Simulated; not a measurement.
# Ag3Lu3Ge3, PBE: a self-consistent calculation at fixed positions

Program: an electronic-structure code (development build), plane waves with its own PAW datasets. The cell is a known structure type with other elements put in, then strained and with its atoms displaced. It was generated, and needn't be a real material.

## Input

Lengths are in Å, energies in eV and positions fractional. Keys for the starting density, mixing and convergence are left out.

```yaml
crystal:
  lattice:
    - [6.835653, 0.021184, 0.213507]
    - [-3.399481, 5.846349, -0.039344]
    - [0.123572, 0.045051, 3.927417]
  atoms:
    - { symbol: Ag, position: [0.009865, 0.9919, 0.031249] }
    - { symbol: Lu, position: [0.595885, 0.019181, 0.015491] }
    - { symbol: Lu, position: [0.419599, 0.404019, 0.986751] }
    - { symbol: Lu, position: [0.007545, 0.599286, 0.988445] }
    - { symbol: Ge, position: [0.247244, 0.005585, 0.477104] }
    - { symbol: Ge, position: [0.726826, 0.743149, 0.513569] }
    - { symbol: Ge, position: [0.003833, 0.258072, 0.463744] }
    - { symbol: Ag, position: [0.343163, 0.653135, 0.502467] }
    - { symbol: Ag, position: [0.679961, 0.329076, 0.475977] }
kpoints:
  mp_grid: { grid: [3, 3, 5], shift: [0.5, 0.0, 0.5] }
magnetization:
  spin_polarized: false
scf:
  occupations: { method: fermi_dirac, width: 0.1186 }
  lower_state_search: "off"
hamiltonian:
  pseudopotentials: { kind: paw }
  xc: pbe
basis:
  ecutwfc: 420
```

## Result

- Free energy: -79854.6767 eV per cell, -8872.7419 eV per atom (its zero depends on the PAW datasets)
- Energy extrapolated to zero smearing: -79854.6002 eV per cell
- Valence electrons: 174
- k-points at the start of the run: 23
- Spin: not polarised

Electrons near each atom are the smooth valence density's integral over a sphere (radii in Å: Ag 1.40, Lu 1.40, Ge 1.40). The spheres may overlap, only waves up to 11 Å⁻¹ are summed, and the values aren't ionic charges.

| Atom | Electrons |
|---|---|
| Ag 1 | 18.58 |
| Lu 2 | 23.07 |
| Lu 3 | 23.09 |
| Lu 4 | 23.09 |
| Ge 5 | 13.23 |
| Ge 6 | 13.26 |
| Ge 7 | 13.25 |
| Ag 8 | 18.55 |
| Ag 9 | 18.61 |

Long-wave Fourier components of the smooth valence density, as the integral over the cell of the density times exp(-iG·r), in electrons:

| h k l | d, Å | Re | Im |
|---|---|---|---|
| 1 0 0 | 5.910 | -4.39 | 0.52 |
| 1 -1 0 | 5.884 | -2.93 | -2.50 |
| 0 1 0 | 5.856 | -3.86 | -2.86 |
| 0 0 1 | 3.921 | 11.1 | -6.87 |
| 2 -1 0 | 3.413 | 3.28 | -21.0 |
| 1 1 0 | 3.396 | 9.97 | 16.8 |
| 1 -2 0 | 3.381 | 6.96 | 6.68 |
| 1 0 1 | 3.371 | 6.34 | -3.64 |
| 1 -1 1 | 3.329 | 2.68 | -6.10 |
| 0 1 1 | 3.293 | 1.14 | -7.64 |
| 0 1 -1 | 3.224 | 11.3 | 6.72 |
| 1 -1 -1 | 3.201 | 1.93 | -8.64 |
| 1 0 -1 | 3.173 | 3.57 | 2.11 |
| 2 0 0 | 2.955 | 22.3 | -6.33 |

This state isn't known to be the ground state.
